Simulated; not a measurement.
# Rh3Ce, r2SCAN +U: a self-consistent calculation at fixed positions

Program: an electronic-structure code (development build), plane waves with its own PAW datasets. The cell matches entry 1524497 of the Crystallography Open Database, at 1.029 times its volume per atom.

## Input

Lengths are in Å, energies in eV and positions fractional. Keys for the starting density, mixing and convergence are left out.

```yaml
crystal:
  lattice:
    - [4.06127676, 0.0, 0.0]
    - [0.0, 4.06127676, 0.0]
    - [0.0, 0.0, 4.06127676]
  atoms:
    - { symbol: Rh, position: [0.0, 0.5, 0.5] }
    - { symbol: Rh, position: [0.5, 0.0, 0.5] }
    - { symbol: Rh, position: [0.5, 0.5, 0.0] }
    - { symbol: Ce, position: [0.0, 0.0, 0.0] }
kpoints:
  mp_grid: { grid: [5, 5, 5], shift: [0.5, 0.5, 0.5] }
magnetization:
  spin_polarized: false
scf:
  occupations: { method: fermi_dirac, width: 0.0198 }
hamiltonian:
  pseudopotentials: { kind: paw }
  xc: r2scan
  hubbard:
    projectors: all-electron-ortho-atomic
    sites: [{ species: Ce, l: f, u: 4.55, j: 0.47 }]
basis:
  ecutwfc: 500
```

## Result

- Free energy: -25836.4093 eV per cell, -6459.1023 eV per atom (its zero depends on the PAW datasets)
- Energy extrapolated to zero smearing: -25836.4071 eV per cell
- Valence electrons: 63
- k-points at the start of the run: 10
- Spin: not polarised

Electrons near each atom are the smooth valence density's integral over a sphere (radii in Å: Rh 1.40, Ce 1.40). The spheres may overlap, only waves up to 11 Å⁻¹ are summed, and the values aren't ionic charges.

| Atom | Electrons |
|---|---|
| Rh 1 | 16.34 |
| Rh 2 | 16.34 |
| Rh 3 | 16.34 |
| Ce 4 | 9.54 |

Eigenvalues of the Hubbard occupation matrices (for one spin):

- Ce 4 4f: 0.03 0.03 0.03 0.04 0.08 0.08 0.08

Long-wave Fourier components of the smooth valence density, as its integral over the cell times exp(-iG·r), in electrons:

| h k l | d, Å | Re | Im |
|---|---|---|---|
| 0 0 1 | 4.061 | -6.28 | 0.00 |
| 0 1 0 | 4.061 | -6.28 | 0.00 |
| 1 0 0 | 4.061 | -6.28 | 0.00 |
| 0 1 1 | 2.872 | -6.25 | 0.00 |
| 0 1 -1 | 2.872 | -6.25 | 0.00 |
| 1 0 1 | 2.872 | -6.25 | 0.00 |
| 1 0 -1 | 2.872 | -6.25 | 0.00 |
| 1 1 0 | 2.872 | -6.25 | 0.00 |
| 1 -1 0 | 2.872 | -6.25 | 0.00 |
| 1 1 1 | 2.345 | 27.4 | 0.00 |
| 1 1 -1 | 2.345 | 27.4 | 0.00 |
| 1 -1 1 | 2.345 | 27.4 | 0.00 |
| 1 -1 -1 | 2.345 | 27.4 | 0.00 |
| 0 0 2 | 2.031 | 21.9 | 0.00 |

This state isn't known to be the ground state.
